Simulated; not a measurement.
# Ti6Ga2C4, a composed functional: a self-consistent calculation at fixed positions

Program: an electronic-structure code (development build), plane waves with its own PAW datasets. The cell is a known structure type with other elements put in, then strained and with its atoms displaced. It was generated, and needn't be a real material.

## Input

Lengths are in Å, energies in eV and positions fractional. Keys for the starting density, mixing and convergence are left out.

```yaml
crystal:
  lattice:
    - [1.541917, 2.654656, 0.032752]
    - [-1.6254, 2.702855, 0.014673]
    - [0.104205, 0.157823, 17.950203]
  atoms:
    - { symbol: Ti, position: [0.959729, 0.049011, 0.992843] }
    - { symbol: Ti, position: [0.001285, 0.918498, 0.497007] }
    - { symbol: Ti, position: [0.723641, 0.591463, 0.126837] }
    - { symbol: Ti, position: [0.260056, 0.306917, 0.629948] }
    - { symbol: Ti, position: [0.697474, 0.648735, 0.370199] }
    - { symbol: Ti, position: [0.270439, 0.357107, 0.863331] }
    - { symbol: Ga, position: [0.060513, 0.962896, 0.244409] }
    - { symbol: Ga, position: [0.055248, 0.02022, 0.756573] }
    - { symbol: C, position: [0.363211, 0.348149, 0.066238] }
    - { symbol: C, position: [0.638068, 0.674707, 0.575344] }
    - { symbol: C, position: [0.280833, 0.333237, 0.415301] }
    - { symbol: C, position: [0.602287, 0.726029, 0.915276] }
kpoints:
  mp_grid: { grid: [7, 6, 1], shift: [0.0, 0.5, 0.0] }
magnetization:
  spin_polarized: false
scf:
  occupations: { method: fermi_dirac }
  lower_state_search: "off"
hamiltonian:
  pseudopotentials: { kind: paw }
  xc: { exchange: b88, correlation: lyp }
basis:
  ecutwfc: 420
```

## Result

- Free energy: -23635.1453 eV per cell, -1969.5954 eV per atom (its zero depends on the PAW datasets)
- Energy extrapolated to zero smearing: -23635.0751 eV per cell
- Valence electrons: 114
- k-points at the start of the run: 21
- Spin: not polarised

Electrons near each atom are the smooth valence density's integral over a sphere (radii in Å: Ti 1.40, Ga 1.40, C 1.06). The spheres may overlap, only waves up to 11 Å⁻¹ are summed, and the values aren't ionic charges.

| Atom | Electrons |
|---|---|
| Ti 1 | 11.30 |
| Ti 2 | 11.22 |
| Ti 3 | 11.34 |
| Ti 4 | 11.42 |
| Ti 5 | 11.69 |
| Ti 6 | 11.62 |
| Ga 7 | 12.12 |
| Ga 8 | 12.25 |
| C 9 | 4.00 |
| C 10 | 4.02 |
| C 11 | 4.15 |
| C 12 | 4.03 |

Long-wave Fourier components of the smooth valence density, as its integral over the cell times exp(-iG·r), in electrons:

| h k l | d, Å | Re | Im |
|---|---|---|---|
| 0 0 1 | 17.947 | 0.86 | 1.01 |
| 0 0 2 | 8.974 | 2.89 | 2.22 |
| 0 0 3 | 5.982 | -2.55 | -0.57 |
| 0 0 4 | 4.487 | -1.79 | -0.94 |
| 0 0 5 | 3.589 | 5.19 | -0.90 |
| 0 0 6 | 2.991 | -6.43 | 1.23 |
| 0 1 0 | 2.763 | 9.35 | 0.09 |
| 0 1 -1 | 2.731 | -15.5 | -8.44 |
| 0 1 1 | 2.730 | 14.0 | -2.65 |
| 1 0 0 | 2.689 | 19.7 | -5.76 |
| 1 1 0 | 2.678 | 7.38 | -6.79 |
| 1 0 1 | 2.667 | 15.1 | 2.90 |
| 1 1 1 | 2.655 | -3.56 | -5.97 |
| 1 0 -1 | 2.652 | -15.8 | 1.01 |

This state isn't known to be the ground state.
